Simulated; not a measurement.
# KMgF3, PBE: a self-consistent calculation at fixed positions

Program: an electronic-structure code (development build), plane waves with its own PAW datasets. The cell is strained, with displaced atoms. It was generated, and needn't be a real material.

## Input

Lengths are in Å, energies in eV and positions fractional. Keys for the starting density, mixing and convergence are left out.

```yaml
crystal:
  lattice:
    - [4.040916, -0.14853, 0.034264]
    - [-0.14853, 3.94435, 0.014255]
    - [0.034264, 0.014255, 3.955634]
  atoms:
    - { symbol: K, position: [0.49862, 0.504146, 0.50144] }
    - { symbol: Mg, position: [0.989161, 0.005964, 0.003759] }
    - { symbol: F, position: [0.489695, 0.004118, 0.003137] }
    - { symbol: F, position: [0.993648, 0.500846, 0.99079] }
    - { symbol: F, position: [1.8e-05, 0.994774, 0.50774] }
kpoints:
  mp_grid: { grid: [5, 5, 5], shift: [0.5, 0.0, 0.5] }
magnetization:
  spin_polarized: false
scf:
  occupations: { method: fermi_dirac }
  lower_state_search: "off"
hamiltonian:
  pseudopotentials: { kind: paw }
  xc: pbe
basis:
  ecutwfc: 420
```

## Result

- Free energy: -5894.6129 eV per cell, -1178.9226 eV per atom (its zero depends on the PAW datasets)
- Energy extrapolated to zero smearing: -5894.6129 eV per cell
- Valence electrons: 40
- k-points at the start of the run: 63
- Spin: not polarised

Electrons near each atom are the smooth valence density's integral over a sphere (radii in Å: K 1.40, Mg 1.40, F 0.96). The spheres may overlap, only waves up to 11 Å⁻¹ are summed, and the values aren't ionic charges.

| Atom | Electrons |
|---|---|
| K 1 | 7.87 |
| Mg 2 | 9.92 |
| F 3 | 6.75 |
| F 4 | 6.77 |
| F 5 | 6.77 |

Long-wave Fourier components of the smooth valence density, as its integral over the cell times exp(-iG·r), in electrons:

| h k l | d, Å | Re | Im |
|---|---|---|---|
| 1 0 0 | 4.032 | 7.82 | 0.32 |
| 0 0 1 | 3.955 | 7.81 | 0.41 |
| 0 1 0 | 3.936 | 7.80 | -0.06 |
| 1 -1 0 | 2.928 | 6.44 | -0.01 |
| 1 0 1 | 2.849 | 6.33 | 0.86 |
| 0 1 1 | 2.801 | 6.26 | -1.03 |
| 1 0 -1 | 2.799 | 6.28 | -0.09 |
| 0 1 -1 | 2.779 | 6.27 | -0.31 |
| 1 1 0 | 2.717 | 6.16 | -0.09 |
| 1 -1 1 | 2.361 | -11.6 | -0.01 |
| 1 -1 -1 | 2.346 | -11.6 | 0.12 |
| 1 1 1 | 2.258 | -11.0 | -0.29 |
| 1 1 -1 | 2.222 | -10.8 | -0.16 |
| 2 0 0 | 2.016 | 20.9 | 1.69 |

This state isn't known to be the ground state.
